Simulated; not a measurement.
# O10RbNb3Sr2, r2SCAN: a self-consistent calculation at fixed positions

Program: an electronic-structure code (development build), plane waves with its own PAW datasets. The cell is a slab in vacuum. It was generated, and needn't be a real material.

## Input

Lengths are in Å, energies in eV and positions fractional. Keys for the starting density, mixing and convergence are left out.

```yaml
crystal:
  lattice:
    - [15.397243, 0.0, 0.0]
    - [0.022478, 3.89325, 0.0]
    - [0.0, 0.0, 19.13573941]
  atoms:
    - { symbol: O, position: [0.270071, 0.976997, 0.54738805] }
    - { symbol: O, position: [0.256736, 0.510221, 0.44854314] }
    - { symbol: O, position: [0.732265, 0.007081, 0.55580499] }
    - { symbol: O, position: [0.733538, 0.5245, 0.4471038] }
    - { symbol: O, position: [0.398412, 0.011515, 0.44797889] }
    - { symbol: O, position: [0.597643, 0.99479, 0.44653464] }
    - { symbol: Rb, position: [0.500597, 0.480414, 0.55100811] }
    - { symbol: O, position: [0.994415, 0.006387, 0.54864818] }
    - { symbol: O, position: [0.005174, 0.506588, 0.44419501] }
    - { symbol: Nb, position: [0.997644, 0.003404, 0.44687418] }
    - { symbol: Nb, position: [0.283536, 0.003436, 0.44866076] }
    - { symbol: Nb, position: [0.710111, 0.009882, 0.45039903] }
    - { symbol: Sr, position: [0.14697, 0.511217, 0.55175159] }
    - { symbol: Sr, position: [0.851604, 0.500186, 0.55042075] }
    - { symbol: O, position: [0.124591, 0.994074, 0.45029682] }
    - { symbol: O, position: [0.870685, 0.995229, 0.44848364] }
kpoints:
  mp_grid: { grid: [2, 5, 1], shift: [0.5, 0.0, 0.0] }
magnetization:
  spin_polarized: false
scf:
  occupations: { method: fermi_dirac }
  lower_state_search: "off"
hamiltonian:
  pseudopotentials: { kind: paw }
  xc: r2scan
efield:
  axis: 3
  dipole_correction: true
basis:
  ecutwfc: 500
```

## Result

- Free energy: -29778.5468 eV per cell, -1861.1592 eV per atom (its zero depends on the PAW datasets)
- Energy extrapolated to zero smearing: -29778.5468 eV per cell
- Valence electrons: 128
- k-points at the start of the run: 5
- Spin: not polarised

Electrons near each atom are the smooth valence density's integral over a sphere (radii in Å: O 0.95, Rb 1.40, Nb 1.40, Sr 1.40). The spheres may overlap, only waves up to 11 Å⁻¹ are summed, and the values aren't ionic charges.

| Atom | Electrons |
|---|---|
| O 1 | 5.67 |
| O 2 | 5.78 |
| O 3 | 5.60 |
| O 4 | 5.78 |
| O 5 | 5.72 |
| O 6 | 5.75 |
| Rb 7 | 7.42 |
| O 8 | 5.65 |
| O 9 | 5.81 |
| Nb 10 | 11.99 |
| Nb 11 | 12.11 |
| Nb 12 | 12.07 |
| Sr 13 | 7.96 |
| Sr 14 | 7.96 |
| O 15 | 5.70 |
| O 16 | 5.69 |

Long-wave Fourier components of the smooth valence density, as its integral over the cell times exp(-iG·r), in electrons:

| h k l | d, Å | Re | Im |
|---|---|---|---|
| 0 0 1 | 19.136 | -120 | -11.3 |
| 1 0 0 | 15.397 | 17.9 | 0.18 |
| 1 0 1 | 11.996 | -17.2 | -1.30 |
| 1 0 -1 | 11.996 | -16.3 | 1.17 |
| 0 0 2 | 9.568 | 97.0 | 20.8 |
| 1 0 2 | 8.127 | 14.3 | 1.92 |
| 1 0 -2 | 8.127 | 12.8 | -2.40 |
| 2 0 0 | 7.699 | -14.0 | -0.96 |
| 2 0 1 | 7.142 | 12.8 | 2.79 |
| 2 0 -1 | 7.142 | 13.6 | -1.06 |
| 0 0 3 | 6.379 | -64.4 | -27.1 |
| 2 0 2 | 5.998 | -10.2 | -4.20 |
| 2 0 -2 | 5.998 | -11.8 | 2.95 |
| 1 0 3 | 5.893 | -9.79 | -1.95 |

This state isn't known to be the ground state.
